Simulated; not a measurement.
# Sr2SbMnO6, PBE: a self-consistent calculation at fixed positions

Program: an electronic-structure code (development build), plane waves with its own PAW datasets. The cell is a slab in vacuum. It was generated, and needn't be a real material.

## Input

Lengths are in Å, energies in eV and positions fractional. Keys for the starting density, mixing and convergence are left out.

```yaml
crystal:
  lattice:
    - [5.706604, 0.0, 0.0]
    - [0.081676, 5.795248, 0.0]
    - [0.0, 0.0, 19.53426875]
  atoms:
    - { symbol: Sr, position: [0.612892, 0.138665, 0.43513275] }
    - { symbol: Sr, position: [0.067136, 0.616273, 0.43529501] }
    - { symbol: Sb, position: [0.650096, 0.66447, 0.56486725] }
    - { symbol: Mn, position: [0.108951, 0.100133, 0.5564445] }
    - { symbol: O, position: [0.119515, 0.120186, 0.43639042] }
    - { symbol: O, position: [0.602101, 0.626731, 0.46439751] }
    - { symbol: O, position: [0.872147, 0.872969, 0.545126] }
    - { symbol: O, position: [0.874545, 0.420011, 0.54801224] }
    - { symbol: O, position: [0.378311, 0.402583, 0.52916075] }
    - { symbol: O, position: [0.397429, 0.888637, 0.53193704] }
kpoints:
  mp_grid: { grid: [3, 3, 1], shift: [0.0, 0.0, 0.0] }
magnetization:
  spin_polarized: true
scf:
  occupations: { method: fermi_dirac, width: 0.0106 }
hamiltonian:
  pseudopotentials: { kind: paw }
  xc: pbe
efield:
  axis: 3
  dipole_correction: true
basis:
  ecutwfc: 420
```

## Result

- Free energy: -20873.2569 eV per cell, -2087.3257 eV per atom (its zero depends on the PAW datasets)
- Energy extrapolated to zero smearing: -20873.2556 eV per cell
- Valence electrons: 86
- k-points at the start of the run: 5
- Spin: collinear
- Total spin moment of the cell: about 3.8 μB

Electrons near each atom are the smooth valence density's integral over a sphere (radii in Å: Sr 1.40, Sb 1.40, Mn 1.40, O 0.95). The spheres may overlap, only waves up to 11 Å⁻¹ are summed, and the values aren't ionic charges. The spin moments are the program's own, from other spheres that don't overlap.

| Atom | Electrons | Spin moment, μB |
|---|---|---|
| Sr 1 | 7.94 | 0.00 |
| Sr 2 | 7.94 | 0.00 |
| Sb 3 | 13.91 | 0.01 |
| Mn 4 | 14.06 | 3.44 |
| O 5 | 5.45 | 0.08 |
| O 6 | 5.60 | -0.24 |
| O 7 | 5.81 | 0.04 |
| O 8 | 5.63 | 0.01 |
| O 9 | 5.42 | -0.42 |
| O 10 | 5.58 | 0.00 |

Long-wave Fourier components of the smooth valence density, as the integral over the cell of the density times exp(-iG·r), in electrons:

| h k l | d, Å | Re | Im |
|---|---|---|---|
| 0 0 1 | 19.534 | -79.9 | 5.44 |
| 0 0 2 | 9.767 | 63.4 | -10.5 |
| 0 0 3 | 6.511 | -40.4 | 14.8 |
| 0 1 0 | 5.795 | 2.41 | 3.92 |
| 1 0 0 | 5.706 | 3.08 | 3.70 |
| 0 1 1 | 5.556 | -5.04 | -3.46 |
| 0 1 -1 | 5.556 | 0.75 | -3.97 |
| 1 0 1 | 5.477 | -4.63 | -3.04 |
| 1 0 -1 | 5.477 | -0.41 | -3.38 |
| 0 1 2 | 4.984 | 6.31 | 2.40 |
| 0 1 -2 | 4.984 | -3.54 | 3.92 |
| 1 0 2 | 4.927 | 4.47 | 1.28 |
| 1 0 -2 | 4.927 | -2.56 | 2.53 |
| 0 0 4 | 4.884 | 16.0 | -17.8 |

This state isn't known to be the ground state.
